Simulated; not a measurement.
# Cr2Cl6, PBE with spin-orbit coupling: a self-consistent calculation at fixed positions

Program: an electronic-structure code (development build), plane waves with its own PAW datasets. The cell is a known structure type with other elements put in, at an estimated volume. It was generated, and needn't be a real material.

## Input

Lengths are in Å, energies in eV and positions fractional. Keys for the starting density, mixing and convergence are left out.

```yaml
crystal:
  lattice:
    - [6.20777215, 0.0, 0.0]
    - [-3.10388608, 5.37608805, 0.0]
    - [0.0, 0.0, 5.60637135]
  atoms:
    - { symbol: Cr, position: [0.0, 0.0, 0.0], spin: 3, spin_axis: [0.0, 0.0, 1.0] }
    - { symbol: Cr, position: [0.0, 0.0, 0.5], spin: -3, spin_axis: [0.0, 0.0, 1.0] }
    - { symbol: Cl, position: [0.3107, 0.3107, 0.25] }
    - { symbol: Cl, position: [0.0, 0.3107, 0.75] }
    - { symbol: Cl, position: [0.6893, 0.0, 0.25] }
    - { symbol: Cl, position: [0.6893, 0.6893, 0.75] }
    - { symbol: Cl, position: [0.0, 0.6893, 0.25] }
    - { symbol: Cl, position: [0.3107, 0.0, 0.75] }
kpoints:
  mp_grid: { grid: [4, 4, 3], shift: [0.0, 0.0, 0.0] }
magnetization:
  noncollinear: true
  spin_orbit: true
scf:
  occupations: { method: fermi_dirac }
hamiltonian:
  pseudopotentials: { kind: paw_fr }
  xc: pbe
basis:
  ecutwfc: 420
```

## Result

- Free energy: -13241.5203 eV per cell, -1655.1900 eV per atom (its zero depends on the PAW datasets)
- Energy extrapolated to zero smearing: -13241.5200 eV per cell
- Valence electrons: 70
- k-points at the start of the run: 8
- Spin: spinor wavefunctions
- Total spin moment of the cell: about (0.0, 0.0, 0.0) μB

Electrons near each atom are the smooth valence density's integral over a sphere (radii in Å: Cr 1.40, Cl 1.28). The spheres may overlap, only waves up to 11 Å⁻¹ are summed, and the values aren't ionic charges. The spin moments are the program's own, under a smooth weight round each atom that overlaps its neighbours', so an atom can show some of a neighbour's spin and they needn't add up to the total.

| Atom | Electrons | Spin moment (x, y, z), μB |
|---|---|---|
| Cr 1 | 13.35 | 0.00, 0.00, 2.47 |
| Cr 2 | 13.35 | 0.00, 0.00, -2.47 |
| Cl 3 | 6.21 | 0.00, 0.00, 0.00 |
| Cl 4 | 6.21 | 0.00, 0.00, 0.00 |
| Cl 5 | 6.21 | 0.00, 0.00, 0.00 |
| Cl 6 | 6.21 | 0.00, 0.00, 0.00 |
| Cl 7 | 6.21 | 0.00, 0.00, 0.00 |
| Cl 8 | 6.21 | 0.00, 0.00, 0.00 |

Long-wave Fourier components of the smooth valence density, as the integral over the cell of the density times exp(-iG·r), in electrons:

| h k l | d, Å | Re | Im |
|---|---|---|---|
| 1 -1 0 | 5.376 | 26.8 | 0.00 |
| 0 1 0 | 5.376 | 26.8 | 0.00 |
| 1 0 0 | 5.376 | 26.8 | 0.00 |
| 2 -1 0 | 3.104 | 8.37 | 0.00 |
| 1 1 0 | 3.104 | 8.37 | 0.00 |
| 1 -2 0 | 3.104 | 8.37 | 0.00 |
| 0 0 2 | 2.803 | -1.30 | 0.00 |
| 1 1 1 | 2.716 | 15.1 | 0.00 |
| 1 1 -1 | 2.716 | -15.1 | 0.00 |
| 1 -2 1 | 2.716 | 15.1 | 0.00 |
| 1 -2 -1 | 2.716 | -15.1 | 0.00 |
| 2 -1 1 | 2.716 | -15.1 | 0.00 |
| 2 -1 -1 | 2.716 | 15.1 | 0.00 |
| 2 -2 0 | 2.688 | 14.3 | 0.00 |

This state isn't known to be the ground state.
